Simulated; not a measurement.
# Sb2Li2Ti2O, r2SCAN: a self-consistent calculation at fixed positions

Program: an electronic-structure code (development build), plane waves with its own PAW datasets. The cell is a known structure type with other elements put in, at an estimated volume. It was generated, and needn't be a real material.

## Input

Lengths are in Å, energies in eV and positions fractional. Keys for the starting density, mixing and convergence are left out.

```yaml
crystal:
  lattice:
    - [0.0, 3.91717552, 0.0]
    - [3.91717552, 0.0, 0.0]
    - [1.95858726, 1.95858726, -7.80960055]
  atoms:
    - { symbol: Sb, position: [0.12149, 0.12149, 0.75702] }
    - { symbol: Sb, position: [0.87851, 0.87851, 0.24298] }
    - { symbol: Li, position: [0.3188, 0.3188, 0.3624] }
    - { symbol: Li, position: [0.6812, 0.6812, 0.6376] }
    - { symbol: Ti, position: [0.5, 0.0, 0.0], spin: 0.0 }
    - { symbol: Ti, position: [0.0, 0.5, 0.0], spin: -4.88 }
    - { symbol: O, position: [0.5, 0.5, 0.0] }
kpoints:
  mp_grid: { grid: [5, 5, 3], shift: [0.5, 0.5, 0.5] }
magnetization:
  spin_polarized: true
scf:
  occupations: { method: fermi_dirac, width: 0.0844 }
  lower_state_search: "off"
hamiltonian:
  pseudopotentials: { kind: paw }
  xc: r2scan
basis:
  ecutwfc: 500
```

## Result

- Free energy: -18991.5625 eV per cell, -2713.0804 eV per atom (its zero depends on the PAW datasets)
- Valence electrons: 66
- Spin: collinear
- Total spin moment of the cell: about -0.3 μB

Electrons near each atom are the smooth valence density's integral over a sphere (radii in Å: Sb 1.40, Li 1.40, Ti 1.40, O 0.95). The spheres may overlap, only waves up to 11 Å⁻¹ are summed, and the values aren't ionic charges. The spin moments are the program's own, from other spheres that don't overlap.

| Atom | Electrons | Spin moment, μB |
|---|---|---|
| Sb 1 | 13.43 | 0.01 |
| Sb 2 | 13.43 | 0.01 |
| Li 3 | 2.54 | 0.00 |
| Li 4 | 2.54 | 0.00 |
| Ti 5 | 11.57 | -0.10 |
| Ti 6 | 11.57 | -0.10 |
| O 7 | 5.89 | 0.00 |

Long-wave Fourier components of the smooth valence density, as its integral over the cell times exp(-iG·r), in electrons:

| h k l | d, Å | Re | Im |
|---|---|---|---|
| 0 0 1 | 7.810 | 25.4 | 0.00 |
| 0 0 2 | 3.905 | 0.31 | 0.00 |
| 0 1 0 | 3.800 | 8.72 | 0.00 |
| 0 1 1 | 3.800 | 8.72 | 0.00 |
| 1 0 0 | 3.800 | 8.72 | 0.00 |
| 1 0 1 | 3.800 | 8.72 | 0.00 |
| 0 1 2 | 3.130 | -13.1 | 0.00 |
| 0 1 -1 | 3.130 | -13.1 | 0.00 |
| 1 0 2 | 3.130 | -13.1 | 0.00 |
| 1 0 -1 | 3.130 | -13.1 | 0.00 |
| 1 1 1 | 2.770 | 10.7 | 0.00 |
| 1 -1 0 | 2.770 | 10.7 | 0.00 |
| 1 1 0 | 2.611 | -10.4 | 0.00 |
| 1 1 2 | 2.611 | -10.4 | 0.00 |

This state isn't known to be the ground state.
